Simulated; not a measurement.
# Au2Si2Ce, PBE with spin-orbit coupling: a self-consistent calculation at fixed positions

Program: an electronic-structure code (development build), plane waves with its own PAW datasets. The cell is strained, with displaced atoms. It was generated, and needn't be a real material.

## Input

Lengths are in Å, energies in eV and positions fractional. Keys for the starting density, mixing and convergence are left out.

```yaml
crystal:
  lattice:
    - [0.047692, 4.372734, -0.05009]
    - [4.406596, 0.047692, -0.081235]
    - [2.323591, 2.269683, -5.223433]
  atoms:
    - { symbol: Au, position: [0.743223, 0.243317, 0.506981] }
    - { symbol: Au, position: [0.2516, 0.758302, 0.494855] }
    - { symbol: Si, position: [0.388845, 0.399175, 0.240695] }
    - { symbol: Si, position: [0.620148, 0.607092, 0.792689] }
    - { symbol: Ce, position: [0.985125, 0.987149, 0.004546] }
kpoints:
  mp_grid: { grid: [5, 5, 4], shift: [0.0, 0.0, 0.0] }
magnetization:
  noncollinear: true
  spin_orbit: true
scf:
  occupations: { method: fermi_dirac }
hamiltonian:
  pseudopotentials: { kind: paw_fr }
  xc: pbe
basis:
  ecutwfc: 420
```

## Result

- Free energy: -34229.7396 eV per cell, -6845.9479 eV per atom (its zero depends on the PAW datasets)
- Energy extrapolated to zero smearing: -34229.6240 eV per cell
- Valence electrons: 58
- k-points at the start of the run: 51
- Spin: spinor wavefunctions, with every site's spin moment under 0.01 μB

Electrons near each atom are the smooth valence density's integral over a sphere (radii in Å: Au 1.40, Si 1.40, Ce 1.40). The spheres may overlap, only waves up to 11 Å⁻¹ are summed, and the values aren't ionic charges.

| Atom | Electrons |
|---|---|
| Au 1 | 17.95 |
| Au 2 | 17.96 |
| Si 3 | 3.55 |
| Si 4 | 3.44 |
| Ce 5 | 9.26 |

Long-wave Fourier components of the smooth valence density, as the integral over the cell of the density times exp(-iG·r), in electrons:

| h k l | d, Å | Re | Im |
|---|---|---|---|
| 0 0 1 | 5.154 | -22.6 | -0.15 |
| 0 1 1 | 4.104 | 3.68 | 0.74 |
| 1 0 1 | 4.057 | 3.37 | 0.86 |
| 0 1 0 | 3.997 | 4.91 | 0.61 |
| 1 0 0 | 3.992 | 2.98 | 0.72 |
| 1 1 1 | 3.135 | -17.1 | 0.20 |
| 1 -1 0 | 3.070 | -17.0 | -0.47 |
| 0 1 2 | 2.759 | 4.08 | -0.08 |
| 1 0 2 | 2.731 | 5.56 | -0.01 |
| 1 1 2 | 2.730 | 25.4 | 0.40 |
| 1 0 -1 | 2.672 | 5.64 | 0.53 |
| 0 1 -1 | 2.662 | 2.38 | 0.45 |
| 1 -1 -1 | 2.649 | 24.4 | 0.72 |
| 1 1 0 | 2.630 | 24.2 | 0.82 |

A later search on this cell and these settings reached a state 2.7 meV per atom lower, so the state above isn't the ground state. An open f shell has many self-consistent states, and a run often ends in a higher one.
